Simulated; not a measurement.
# NiO2H2, a composed functional: a self-consistent calculation at fixed positions

Program: an electronic-structure code (development build), plane waves with its own PAW datasets. The cell is strained, with displaced atoms. It was generated, and needn't be a real material.

## Input

Lengths are in Å, energies in eV and positions fractional. Keys for the starting density, mixing and convergence are left out.

```yaml
crystal:
  lattice:
    - [3.131927, -0.014125, 0.002355]
    - [-1.578196, 2.749304, 0.014565]
    - [0.003468, 0.026776, 4.596946]
  atoms:
    - { symbol: Ni, position: [0.004284, 0.020304, 0.003575], spin: 2.0 }
    - { symbol: O, position: [0.352891, 0.687877, 0.209755], spin: 0.0 }
    - { symbol: O, position: [0.664978, 0.337896, 0.790873], spin: 0.0 }
    - { symbol: H, position: [0.302297, 0.636712, 0.463591], spin: 0.0 }
    - { symbol: H, position: [0.656705, 0.324899, 0.543103], spin: 0.0 }
kpoints:
  mp_grid: { grid: [4, 4, 2], shift: [0, 0, 0] }
magnetization:
  spin_polarized: true
scf:
  occupations: { method: gaussian, width: 0.1279 }
hamiltonian:
  pseudopotentials: { kind: paw }
  xc:
    exchange: hjs_pbesol
    correlation: pbesol
    exx: { coeff: 0.264, omega: 0.289 }
basis:
  ecutwfc: 420
```

## Result

The hybrid ran on the mesh above. Its free energy and density were then corrected to a 7×7×4 mesh, by adding the change that a PBEsol run showed between the two meshes.

- Free energy: -6970.0801 eV per cell, -1394.0160 eV per atom (its zero depends on the PAW datasets)
- Valence electrons: 32
- k-points at the start of the run: 20
- Spin: collinear
- Total spin moment of the cell: about 2.0 μB

Electrons near each atom are the smooth valence density's integral over a sphere (radii in Å: Ni 1.38, O 0.95, H 0.66). The spheres may overlap, only waves up to 11 Å⁻¹ are summed, and the values aren't ionic charges. The spin moments are the program's own, from other spheres that don't overlap.

| Atom | Electrons | Spin moment, μB |
|---|---|---|
| Ni 1 | 17.73 | 1.71 |
| O 2 | 5.73 | 0.08 |
| O 3 | 5.75 | 0.08 |
| H 4 | 0.66 | 0.00 |
| H 5 | 0.71 | 0.00 |

Long-wave Fourier components of the smooth valence density, as its integral over the cell times exp(-iG·r), in electrons:

| h k l | d, Å | Re | Im |
|---|---|---|---|
| 0 0 1 | 4.597 | 16.9 | -0.32 |
| 0 1 0 | 2.742 | 8.49 | -1.39 |
| 1 -1 0 | 2.730 | 8.28 | 1.18 |
| 1 0 0 | 2.709 | 7.80 | -0.13 |
| 0 1 1 | 2.367 | 17.8 | -2.18 |
| 1 -1 -1 | 2.352 | 4.81 | 1.28 |
| 0 1 -1 | 2.343 | 4.83 | -0.65 |
| 1 -1 1 | 2.343 | 17.5 | 1.03 |
| 1 0 1 | 2.341 | 5.04 | -0.19 |
| 1 0 -1 | 2.327 | 17.0 | -0.25 |
| 0 0 2 | 2.298 | 5.85 | -0.52 |
| 0 1 2 | 1.772 | 12.9 | -2.00 |
| 1 -1 -2 | 1.762 | 9.35 | 1.37 |
| 1 0 2 | 1.759 | 9.84 | -0.70 |

This state isn't known to be the ground state.
